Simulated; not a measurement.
# Li2CuO2, B3LYP: a self-consistent calculation at fixed positions

Program: an electronic-structure code (development build), plane waves with its own PAW datasets. The cell matches entry 1006072 of the Crystallography Open Database, at 1.025 times its volume per atom.

## Input

Lengths are in Å, energies in eV and positions fractional. Keys for the starting density, mixing and convergence are left out.

```yaml
crystal:
  lattice:
    - [-1.84260126, 1.44213266, 4.72811702]
    - [1.84260126, -1.44213266, 4.72811702]
    - [1.84260126, 1.44213266, -4.72811702]
  atoms:
    - { symbol: Li, position: [0.2869, 0.7869, 0.5] }
    - { symbol: Li, position: [0.7131, 0.2131, 0.5] }
    - { symbol: Cu, position: [0.0, 0.5, 0.5], spin: 1.0 }
    - { symbol: O, position: [0.3577, 0.3577, 0.0] }
    - { symbol: O, position: [0.6423, 0.6423, 0.0] }
kpoints:
  mp_grid: { grid: [4, 3, 5], shift: [0, 0, 0] }
magnetization:
  spin_polarized: true
scf:
  occupations: { method: gaussian, width: 0.0338 }
hamiltonian:
  pseudopotentials: { kind: paw }
  xc: b3lyp
basis:
  ecutwfc: 420
```

## Result

The hybrid ran on the mesh above. Its free energy and density were then corrected to a 6×5×8 mesh, by adding the change that a BLYP run showed between the two meshes.

- Free energy: -8184.6497 eV per cell, -1636.9299 eV per atom (its zero depends on the PAW datasets)
- Valence electrons: 37
- k-points at the start of the run: 31
- Spin: collinear
- Total spin moment of the cell: about 1.0 μB

Electrons near each atom are the smooth valence density's integral over a sphere (radii in Å: Li 1.40, Cu 1.40, O 0.95). The spheres may overlap, only waves up to 11 Å⁻¹ are summed, and the values aren't ionic charges. The spin moments are the program's own, from other spheres that don't overlap.

| Atom | Electrons | Spin moment, μB |
|---|---|---|
| Li 1 | 3.73 | 0.00 |
| Li 2 | 3.73 | 0.00 |
| Cu 3 | 18.92 | 0.68 |
| O 4 | 5.73 | 0.16 |
| O 5 | 5.73 | 0.16 |

Long-wave Fourier components of the smooth valence density, as its integral over the cell times exp(-iG·r), in electrons:

| h k l | d, Å | Re | Im |
|---|---|---|---|
| 1 1 -1 | 4.728 | 10.1 | 0.00 |
| 0 1 0 | 3.434 | -20.5 | 0.00 |
| 1 0 -1 | 3.434 | -20.5 | 0.00 |
| 0 1 -1 | 2.759 | 7.65 | 0.00 |
| 1 0 0 | 2.759 | 7.65 | 0.00 |
| 1 2 -1 | 2.395 | -8.17 | 0.00 |
| 2 1 -2 | 2.395 | -8.17 | 0.00 |
| 2 2 -2 | 2.364 | 8.05 | 0.00 |
| 0 0 1 | 2.271 | -8.60 | 0.00 |
| 1 -1 0 | 2.271 | -8.60 | 0.00 |
| 1 2 -2 | 2.128 | 20.0 | 0.00 |
| 2 1 -1 | 2.128 | 20.0 | 0.00 |
| 0 2 -1 | 2.047 | -10.2 | 0.00 |
| 1 1 0 | 2.047 | -10.2 | 0.00 |

This state isn't known to be the ground state.
